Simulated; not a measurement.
# Ba2CuWO5, a composed functional: a self-consistent calculation at fixed positions

Program: an electronic-structure code (development build), plane waves with its own PAW datasets. The cell is a crystal's, with a point defect. It was generated, and needn't be a real material.

## Input

Lengths are in Å, energies in eV and positions fractional. Keys for the starting density, mixing and convergence are left out.

```yaml
crystal:
  lattice:
    - [-0.033992, 5.573779, -0.001463]
    - [5.620336, -0.033992, 0.00878]
    - [2.786359, 2.771029, -4.438322]
  atoms:
    - { symbol: Ba, position: [0.755073, 0.257181, 0.499908] }
    - { symbol: Ba, position: [0.243523, 0.748573, 0.519555] }
    - { symbol: Cu, position: [0.01506, 0.00232, 0.987397] }
    - { symbol: W, position: [0.502758, 0.492534, 0.989915] }
    - { symbol: O, position: [0.235856, 0.265895, 0.000757] }
    - { symbol: O, position: [0.276359, 0.767604, 0.993354] }
    - { symbol: O, position: [0.76854, 0.736181, 0.992] }
    - { symbol: O, position: [0.727124, 0.239578, 0.994346] }
    - { symbol: O, position: [0.717235, 0.730991, 0.550362] }
kpoints:
  mp_grid: { grid: [4, 4, 4], shift: [0.0, 0.5, 0.5] }
magnetization:
  spin_polarized: false
scf:
  occupations: { method: fermi_dirac }
  lower_state_search: "off"
hamiltonian:
  pseudopotentials: { kind: paw }
  xc: { exchange: b88, correlation: pbe }
basis:
  ecutwfc: 420
```

## Result

- Free energy: -31850.7164 eV per cell, -3538.9685 eV per atom (its zero depends on the PAW datasets)
- Energy extrapolated to zero smearing: -31850.6580 eV per cell
- Valence electrons: 83
- k-points at the start of the run: 32
- Spin: not polarised

Electrons near each atom are the smooth valence density's integral over a sphere (radii in Å: Ba 1.40, Cu 1.40, W 1.40, O 0.95). The spheres may overlap, only waves up to 11 Å⁻¹ are summed, and the values aren't ionic charges.

| Atom | Electrons |
|---|---|
| Ba 1 | 7.38 |
| Ba 2 | 7.39 |
| Cu 3 | 18.83 |
| W 4 | 13.05 |
| O 5 | 5.72 |
| O 6 | 5.67 |
| O 7 | 5.67 |
| O 8 | 5.70 |
| O 9 | 5.67 |

Long-wave Fourier components of the smooth valence density, as its integral over the cell times exp(-iG·r), in electrons:

| h k l | d, Å | Re | Im |
|---|---|---|---|
| 0 1 0 | 4.756 | 5.48 | 4.70 |
| 0 1 1 | 4.743 | 4.68 | -5.22 |
| 1 0 1 | 4.722 | 5.43 | -6.13 |
| 1 0 0 | 4.720 | 5.23 | 3.87 |
| 0 0 1 | 4.442 | 31.0 | 4.97 |
| 1 -1 0 | 3.982 | 19.8 | -1.86 |
| 1 1 1 | 3.934 | 19.8 | 1.20 |
| 1 -1 1 | 2.969 | 23.7 | 0.45 |
| 1 -1 -1 | 2.961 | 23.5 | -4.44 |
| 1 1 0 | 2.947 | 23.4 | -3.01 |
| 1 1 2 | 2.942 | 23.2 | 2.44 |
| 0 2 1 | 2.810 | 14.2 | 0.80 |
| 2 0 1 | 2.787 | 14.3 | -1.35 |
| 0 1 -1 | 2.623 | 9.83 | -4.89 |

This state isn't known to be the ground state.
